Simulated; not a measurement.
# Ag2Te4Ga2, r2SCAN: a self-consistent calculation at fixed positions

Program: an electronic-structure code (development build), plane waves with its own PAW datasets. The cell is a known structure type with other elements put in, at an estimated volume, with no exact symmetry. It was generated, and needn't be a real material.

## Input

Lengths are in Å, energies in eV and positions fractional. Keys for the starting density, mixing and convergence are left out.

```yaml
crystal:
  lattice:
    - [-0.01696885, 6.08475644, -0.00569828]
    - [6.11178366, -0.01696885, -0.01569263]
    - [3.06299792, 3.0395555, -6.04979552]
  atoms:
    - { symbol: Ag, position: [0.999045, 0.969708, 0.997929] }
    - { symbol: Ag, position: [0.739787, 0.239121, 0.497424] }
    - { symbol: Te, position: [0.435407, 0.439702, 0.70253] }
    - { symbol: Te, position: [0.637448, 0.154775, 0.221799] }
    - { symbol: Te, position: [0.886186, 0.922392, 0.718026] }
    - { symbol: Te, position: [0.138564, 0.662579, 0.232374] }
    - { symbol: Ga, position: [0.45426, 0.461266, 0.036229] }
    - { symbol: Ga, position: [0.274694, 0.804861, 0.479629] }
kpoints:
  mp_grid: { grid: [4, 4, 3], shift: [0.0, 0.5, 0.5] }
magnetization:
  spin_polarized: false
scf:
  occupations: { method: fermi_dirac }
  lower_state_search: "off"
hamiltonian:
  pseudopotentials: { kind: paw }
  xc: r2scan
basis:
  ecutwfc: 500
```

## Result

- Free energy: -50768.4025 eV per cell, -6346.0503 eV per atom (its zero depends on the PAW datasets)
- Energy extrapolated to zero smearing: -50768.4022 eV per cell
- Valence electrons: 128
- k-points at the start of the run: 24
- Spin: not polarised

Electrons near each atom are the smooth valence density's integral over a sphere (radii in Å: Ag 1.40, Te 1.40, Ga 1.40). The spheres may overlap, only waves up to 11 Å⁻¹ are summed, and the values aren't ionic charges.

| Atom | Electrons |
|---|---|
| Ag 1 | 18.30 |
| Ag 2 | 18.38 |
| Te 3 | 14.26 |
| Te 4 | 14.36 |
| Te 5 | 14.33 |
| Te 6 | 14.32 |
| Ga 7 | 12.09 |
| Ga 8 | 12.05 |

Long-wave Fourier components of the smooth valence density, as the integral over the cell of the density times exp(-iG·r), in electrons:

| h k l | d, Å | Re | Im |
|---|---|---|---|
| 0 0 1 | 6.039 | -3.06 | -4.59 |
| 0 1 1 | 5.465 | 2.02 | 7.44 |
| 0 1 0 | 5.442 | 10.2 | -3.76 |
| 1 0 1 | 5.438 | 4.23 | -6.96 |
| 1 0 0 | 5.430 | 0.72 | 5.65 |
| 1 -1 0 | 4.324 | -0.15 | -4.37 |
| 1 1 1 | 4.300 | 1.34 | 11.9 |
| 1 -1 -1 | 3.520 | 44.0 | -42.1 |
| 1 -1 1 | 3.512 | 33.0 | 39.3 |
| 1 1 2 | 3.511 | 44.8 | -38.5 |
| 1 1 0 | 3.495 | 61.8 | 42.4 |
| 0 1 2 | 3.370 | 4.36 | -0.03 |
| 1 0 2 | 3.361 | 5.74 | 6.72 |
| 1 0 -1 | 3.355 | 12.2 | -7.51 |

This state isn't known to be the ground state.
